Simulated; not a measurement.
# NaS2InSe, a composed functional: a self-consistent calculation at fixed positions

Program: an electronic-structure code (development build), plane waves with its own PAW datasets. The cell is a crystal's, with a point defect. It was generated, and needn't be a real material.

## Input

Lengths are in Å, energies in eV and positions fractional. Keys for the starting density, mixing and convergence are left out.

```yaml
crystal:
  lattice:
    - [4.025913, -0.003714, 0.013053]
    - [-2.016173, 3.483159, -0.010037]
    - [-1.991145, 1.155184, 7.053099]
  atoms:
    - { symbol: Na, position: [0.494184, 0.468123, 0.512256] }
    - { symbol: S, position: [0.374305, 0.820074, 0.80011] }
    - { symbol: S, position: [0.707361, 0.261166, 0.238544] }
    - { symbol: In, position: [0.961402, 0.990456, 0.995079] }
    - { symbol: Se, position: [0.048023, 0.897067, 0.315752] }
kpoints:
  mp_grid: { grid: [5, 5, 3], shift: [0.5, 0.5, 0.0] }
magnetization:
  spin_polarized: false
scf:
  occupations: { method: fermi_dirac }
  lower_state_search: "off"
hamiltonian:
  pseudopotentials: { kind: paw }
  xc: { exchange: { b88: 0.29, pbe: 0.71 }, correlation: vwn5 }
basis:
  ecutwfc: 420
```

## Result

- Free energy: -14506.8964 eV per cell, -2901.3793 eV per atom (its zero depends on the PAW datasets)
- Energy extrapolated to zero smearing: -14506.8525 eV per cell
- Valence electrons: 50
- k-points at the start of the run: 38
- Spin: not polarised

Electrons near each atom are the smooth valence density's integral over a sphere (radii in Å: Na 1.40, S 1.32, In 1.40, Se 1.40). The spheres may overlap, only waves up to 11 Å⁻¹ are summed, and the values aren't ionic charges.

| Atom | Electrons |
|---|---|
| Na 1 | 8.44 |
| S 2 | 5.41 |
| S 3 | 5.59 |
| In 4 | 11.71 |
| Se 5 | 15.54 |

Long-wave Fourier components of the smooth valence density, as its integral over the cell times exp(-iG·r), in electrons:

| h k l | d, Å | Re | Im |
|---|---|---|---|
| 0 0 1 | 7.061 | -0.73 | -12.7 |
| 0 0 2 | 3.530 | 1.25 | 9.84 |
| 1 0 0 | 3.439 | 9.15 | -1.00 |
| 1 -1 -1 | 3.438 | 8.28 | 12.2 |
| 0 1 0 | 3.436 | 12.1 | 5.95 |
| 1 -1 0 | 3.320 | 15.7 | -9.05 |
| 0 1 1 | 3.305 | 12.3 | -7.50 |
| 1 0 -1 | 3.304 | 7.68 | 14.8 |
| 1 0 1 | 2.916 | 10.2 | -7.87 |
| 0 1 -1 | 2.912 | 9.34 | 6.53 |
| 1 -1 -2 | 2.904 | 8.14 | 3.28 |
| 1 -1 1 | 2.701 | -11.6 | 1.11 |
| 0 1 2 | 2.687 | -11.6 | 3.45 |
| 1 0 -2 | 2.684 | -7.65 | -4.99 |

This state isn't known to be the ground state.
